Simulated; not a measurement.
# SnZr2Sb3, LDA: a self-consistent calculation at fixed positions

Program: an electronic-structure code (development build), plane waves with its own PAW datasets. The cell is a known structure type with other elements put in, at an estimated volume, with no exact symmetry. It was generated, and needn't be a real material.

## Input

Lengths are in Å, energies in eV and positions fractional. Keys for the starting density, mixing and convergence are left out.

```yaml
crystal:
  lattice:
    - [4.08317939, -0.05145121, 0.13360749]
    - [-0.05145121, 4.04146499, -0.15188561]
    - [0.29489328, -0.33523645, 8.63725216]
  atoms:
    - { symbol: Sn, position: [0.005912, 0.020285, 0.006363] }
    - { symbol: Zr, position: [0.009716, 0.498298, 0.726839] }
    - { symbol: Zr, position: [0.51728, 0.018025, 0.263606] }
    - { symbol: Sb, position: [0.487782, 0.500306, 0.992712] }
    - { symbol: Sb, position: [0.957801, 0.521052, 0.394242] }
    - { symbol: Sb, position: [0.484475, 0.997652, 0.613996] }
kpoints:
  mp_grid: { grid: [5, 5, 2], shift: [0.5, 0.0, 0.5] }
magnetization:
  spin_polarized: false
scf:
  occupations: { method: fermi_dirac }
  lower_state_search: "off"
hamiltonian:
  pseudopotentials: { kind: paw }
  xc: lda
basis:
  ecutwfc: 420
```

## Result

- Free energy: -33045.0330 eV per cell, -5507.5055 eV per atom (its zero depends on the PAW datasets)
- Energy extrapolated to zero smearing: -33044.9931 eV per cell
- Valence electrons: 83
- k-points at the start of the run: 25
- Spin: not polarised

Electrons near each atom are the smooth valence density's integral over a sphere (radii in Å: Sn 1.40, Zr 1.40, Sb 1.40). The spheres may overlap, only waves up to 11 Å⁻¹ are summed, and the values aren't ionic charges.

| Atom | Electrons |
|---|---|
| Sn 1 | 12.50 |
| Zr 2 | 10.03 |
| Zr 3 | 10.01 |
| Sb 4 | 13.32 |
| Sb 5 | 13.22 |
| Sb 6 | 13.23 |

Long-wave Fourier components of the smooth valence density, as its integral over the cell times exp(-iG·r), in electrons:

| h k l | d, Å | Re | Im |
|---|---|---|---|
| 0 0 1 | 8.605 | 2.84 | 0.59 |
| 0 0 2 | 4.302 | 9.93 | -0.99 |
| 1 0 0 | 4.075 | -1.05 | 1.00 |
| 0 1 0 | 4.032 | -0.82 | -0.61 |
| 1 0 1 | 3.780 | 2.37 | -1.85 |
| 0 1 -1 | 3.761 | -0.07 | -0.10 |
| 1 0 -1 | 3.594 | -4.82 | -2.94 |
| 0 1 1 | 3.550 | -0.18 | -4.13 |
| 1 0 2 | 3.060 | -3.10 | 12.3 |
| 0 1 -2 | 3.059 | -0.81 | 16.4 |
| 1 -1 0 | 2.897 | -11.3 | -2.25 |
| 0 0 3 | 2.868 | 28.1 | -0.07 |
| 1 0 -2 | 2.867 | 3.41 | -13.3 |
| 0 1 2 | 2.838 | -2.70 | -15.5 |

This state isn't known to be the ground state.
